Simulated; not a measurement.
# S2F12Tb2As2, PBE: a self-consistent calculation at fixed positions

Program: an electronic-structure code (development build), plane waves with its own PAW datasets. The cell is a stack of two films. It was generated, and needn't be a real material.

## Input

Lengths are in Å, energies in eV and positions fractional. Keys for the starting density, mixing and convergence are left out.

```yaml
crystal:
  lattice:
    - [5.552231, 0.083224, -0.0634]
    - [-0.098834, -6.377439, -0.085426]
    - [-0.097839, 0.111008, 8.346085]
  atoms:
    - { symbol: S, position: [0.177161, 0.300847, 0.07746] }
    - { symbol: S, position: [0.690667, 0.007054, 0.072595] }
    - { symbol: F, position: [0.930041, 0.654989, 0.228155] }
    - { symbol: F, position: [0.430191, 0.659506, 0.226462] }
    - { symbol: Tb, position: [0.168998, 0.887186, 0.081546] }
    - { symbol: Tb, position: [0.676066, 0.425587, 0.069972] }
    - { symbol: F, position: [0.881887, 0.352823, 0.554993] }
    - { symbol: F, position: [0.373942, 0.857103, 0.745778] }
    - { symbol: F, position: [0.880172, 0.81923, 0.549223] }
    - { symbol: F, position: [0.377698, 0.326845, 0.742222] }
    - { symbol: F, position: [0.624534, 0.079652, 0.458892] }
    - { symbol: F, position: [0.1182, 0.586996, 0.837429] }
    - { symbol: F, position: [0.877836, 0.087699, 0.745645] }
    - { symbol: F, position: [0.621682, 0.593409, 0.843417] }
    - { symbol: F, position: [0.113036, 0.087519, 0.457287] }
    - { symbol: F, position: [0.373832, 0.588263, 0.558159] }
    - { symbol: As, position: [0.867149, 0.085382, 0.55533] }
    - { symbol: As, position: [0.383065, 0.588469, 0.747755] }
kpoints:
  mp_grid: { grid: [3, 3, 2], shift: [0.5, 0.5, 0.5] }
magnetization:
  spin_polarized: false
scf:
  occupations: { method: fermi_dirac }
  lower_state_search: "off"
hamiltonian:
  pseudopotentials: { kind: paw }
  xc: pbe
basis:
  ecutwfc: 420
```

## Result

- Free energy: -41094.3595 eV per cell, -2283.0200 eV per atom (its zero depends on the PAW datasets)
- Energy extrapolated to zero smearing: -41093.5144 eV per cell
- Valence electrons: 164
- k-points at the start of the run: 9
- Spin: not polarised

Electrons near each atom are the smooth valence density's integral over a sphere (radii in Å: S 1.32, F 0.96, Tb 1.40, As 1.40). The spheres may overlap, only waves up to 11 Å⁻¹ are summed, and the values aren't ionic charges.

| Atom | Electrons |
|---|---|
| S 1 | 5.27 |
| S 2 | 5.27 |
| F 3 | 6.67 |
| F 4 | 6.65 |
| Tb 5 | 16.76 |
| Tb 6 | 16.83 |
| F 7 | 6.79 |
| F 8 | 6.78 |
| F 9 | 6.79 |
| F 10 | 6.82 |
| F 11 | 6.91 |
| F 12 | 6.81 |
| F 13 | 6.87 |
| F 14 | 7.01 |
| F 15 | 6.85 |
| F 16 | 6.86 |
| As 17 | 19.13 |
| As 18 | 19.14 |

Long-wave Fourier components of the smooth valence density, as its integral over the cell times exp(-iG·r), in electrons:

| h k l | d, Å | Re | Im |
|---|---|---|---|
| 0 0 1 | 8.342 | 3.70 | 18.7 |
| 0 1 0 | 6.373 | -5.73 | 10.1 |
| 1 0 0 | 5.549 | 1.00 | 1.38 |
| 0 1 -1 | 5.132 | -22.2 | 20.5 |
| 0 1 1 | 4.999 | -18.6 | 3.05 |
| 1 0 -1 | 4.672 | -19.5 | -1.22 |
| 1 0 1 | 4.571 | -4.11 | -21.1 |
| 1 -1 0 | 4.251 | 6.20 | 11.3 |
| 0 0 2 | 4.171 | 8.07 | -36.4 |
| 1 1 0 | 4.122 | 50.4 | -2.43 |
| 1 -1 -1 | 3.788 | 25.3 | -39.4 |
| 1 -1 1 | 3.787 | -34.5 | -27.8 |
| 1 1 -1 | 3.749 | 11.0 | -25.3 |
| 1 1 1 | 3.645 | -6.86 | -1.14 |

This state isn't known to be the ground state.
